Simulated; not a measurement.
# Cr2F2S4Nd2, a composed functional: a self-consistent calculation at fixed positions

Program: an electronic-structure code (development build), plane waves with its own PAW datasets. The cell is a known structure type with other elements put in, at an estimated volume. It was generated, and needn't be a real material.

## Input

Lengths are in Å, energies in eV and positions fractional. Keys for the starting density, mixing and convergence are left out.

```yaml
crystal:
  lattice:
    - [0.0, 0.0, 3.687372]
    - [0.02767, -7.927298, 0.0]
    - [5.742053, 0.0, 1.843686]
  atoms:
    - { symbol: Cr, position: [0.5, 0.5, 0.0] }
    - { symbol: Cr, position: [0.0, 0.0, 0.0] }
    - { symbol: F, position: [0.834, 0.939, 0.332] }
    - { symbol: F, position: [0.166, 0.061, 0.668] }
    - { symbol: S, position: [0.5444, 0.8014, 0.9112] }
    - { symbol: S, position: [0.4556, 0.1986, 0.0888] }
    - { symbol: Nd, position: [0.26579, 0.79306, 0.46842] }
    - { symbol: Nd, position: [0.73421, 0.20694, 0.53158] }
    - { symbol: S, position: [0.8634, 0.5303, 0.2732] }
    - { symbol: S, position: [0.1366, 0.4697, 0.7268] }
kpoints:
  mp_grid: { grid: [5, 3, 3], shift: [0.5, 0.5, 0.0] }
magnetization:
  spin_polarized: false
scf:
  occupations: { method: fermi_dirac }
  lower_state_search: "off"
hamiltonian:
  pseudopotentials: { kind: paw }
  xc: { exchange: slater, correlation: none }
basis:
  ecutwfc: 420
```

## Result

- Free energy: -25406.0740 eV per cell, -2540.6074 eV per atom (its zero depends on the PAW datasets)
- Energy extrapolated to zero smearing: -25405.3317 eV per cell
- Valence electrons: 94
- k-points at the start of the run: 23
- Spin: not polarised

Electrons near each atom are the smooth valence density's integral over a sphere (radii in Å: Cr 1.40, F 0.96, S 1.32, Nd 1.40). The spheres may overlap, only waves up to 11 Å⁻¹ are summed, and the values aren't ionic charges.

| Atom | Electrons |
|---|---|
| Cr 1 | 13.42 |
| Cr 2 | 13.64 |
| F 3 | 6.75 |
| F 4 | 6.75 |
| S 5 | 5.33 |
| S 6 | 5.33 |
| Nd 7 | 11.54 |
| Nd 8 | 11.54 |
| S 9 | 5.32 |
| S 10 | 5.32 |

Long-wave Fourier components of the smooth valence density, as its integral over the cell times exp(-iG·r), in electrons:

| h k l | d, Å | Re | Im |
|---|---|---|---|
| 0 1 0 | 7.927 | 11.8 | 0.00 |
| 0 0 1 | 5.742 | 3.60 | 0.00 |
| 0 1 1 | 4.658 | -2.14 | 0.00 |
| 0 1 -1 | 4.643 | -12.2 | 0.00 |
| 0 2 0 | 3.964 | 16.4 | 0.00 |
| 1 0 0 | 3.511 | 2.28 | 0.00 |
| 1 0 1 | 3.511 | 2.28 | 0.00 |
| 0 2 1 | 3.267 | 27.0 | 0.00 |
| 0 2 -1 | 3.257 | 18.9 | 0.00 |
| 1 1 1 | 3.211 | 11.1 | 0.00 |
| 1 -1 0 | 3.211 | 11.1 | 0.00 |
| 1 1 0 | 3.209 | 26.4 | 0.00 |
| 1 -1 1 | 3.209 | 26.4 | 0.00 |
| 0 0 2 | 2.871 | 21.7 | 0.00 |

This state isn't known to be the ground state.
